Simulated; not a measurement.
# O2S2Pr2Cu2, PBE: a self-consistent calculation at fixed positions

Program: an electronic-structure code (development build), plane waves with its own PAW datasets. The cell is strained, with displaced atoms. It was generated, and needn't be a real material.

## Input

Lengths are in Å, energies in eV and positions fractional. Keys for the starting density, mixing and convergence are left out.

```yaml
crystal:
  lattice:
    - [4.03568, -0.031936, -0.002357]
    - [-0.031936, 3.903417, 0.026099]
    - [-0.005047, 0.055879, 8.536389]
  atoms:
    - { symbol: O, position: [0.737062, 0.260153, 0.998679] }
    - { symbol: O, position: [0.252628, 0.751829, 0.999901] }
    - { symbol: S, position: [0.271071, 0.226873, 0.667992] }
    - { symbol: S, position: [0.744048, 0.754629, 0.333397] }
    - { symbol: Pr, position: [0.254042, 0.222796, 0.156846] }
    - { symbol: Pr, position: [0.697363, 0.724757, 0.853652] }
    - { symbol: Cu, position: [0.758656, 0.227584, 0.501266] }
    - { symbol: Cu, position: [0.254133, 0.758588, 0.488414] }
kpoints:
  mp_grid: { grid: [5, 5, 2], shift: [0.5, 0.5, 0.0] }
magnetization:
  spin_polarized: false
scf:
  occupations: { method: fermi_dirac }
  lower_state_search: "off"
hamiltonian:
  pseudopotentials: { kind: paw }
  xc: pbe
basis:
  ecutwfc: 420
```

## Result

- Free energy: -30067.8039 eV per cell, -3758.4755 eV per atom (its zero depends on the PAW datasets)
- Energy extrapolated to zero smearing: -30067.3368 eV per cell
- Valence electrons: 88
- k-points at the start of the run: 26
- Spin: not polarised

Electrons near each atom are the smooth valence density's integral over a sphere (radii in Å: O 0.95, S 1.32, Pr 1.40, Cu 1.40). The spheres may overlap, only waves up to 11 Å⁻¹ are summed, and the values aren't ionic charges.

| Atom | Electrons |
|---|---|
| O 1 | 5.69 |
| O 2 | 5.69 |
| S 3 | 5.39 |
| S 4 | 5.43 |
| Pr 5 | 10.44 |
| Pr 6 | 10.53 |
| Cu 7 | 18.55 |
| Cu 8 | 18.55 |

Long-wave Fourier components of the smooth valence density, as its integral over the cell times exp(-iG·r), in electrons:

| h k l | d, Å | Re | Im |
|---|---|---|---|
| 0 0 1 | 8.536 | -16.9 | -1.54 |
| 0 0 2 | 4.268 | 33.9 | 2.62 |
| 1 0 0 | 4.035 | -3.48 | -0.44 |
| 0 1 0 | 3.903 | 3.62 | 0.18 |
| 1 0 -1 | 3.650 | 4.41 | 2.05 |
| 1 0 1 | 3.647 | -8.72 | -1.88 |
| 0 1 1 | 3.567 | -7.62 | -1.31 |
| 0 1 -1 | 3.532 | 0.37 | 1.81 |
| 1 0 -2 | 2.934 | 12.8 | 2.36 |
| 1 0 2 | 2.931 | -11.3 | -0.53 |
| 0 1 2 | 2.899 | -14.2 | -1.15 |
| 0 1 -2 | 2.861 | 18.3 | 2.42 |
| 0 0 3 | 2.845 | -24.6 | -1.70 |
| 1 -1 0 | 2.828 | -22.0 | 1.12 |

This state isn't known to be the ground state.
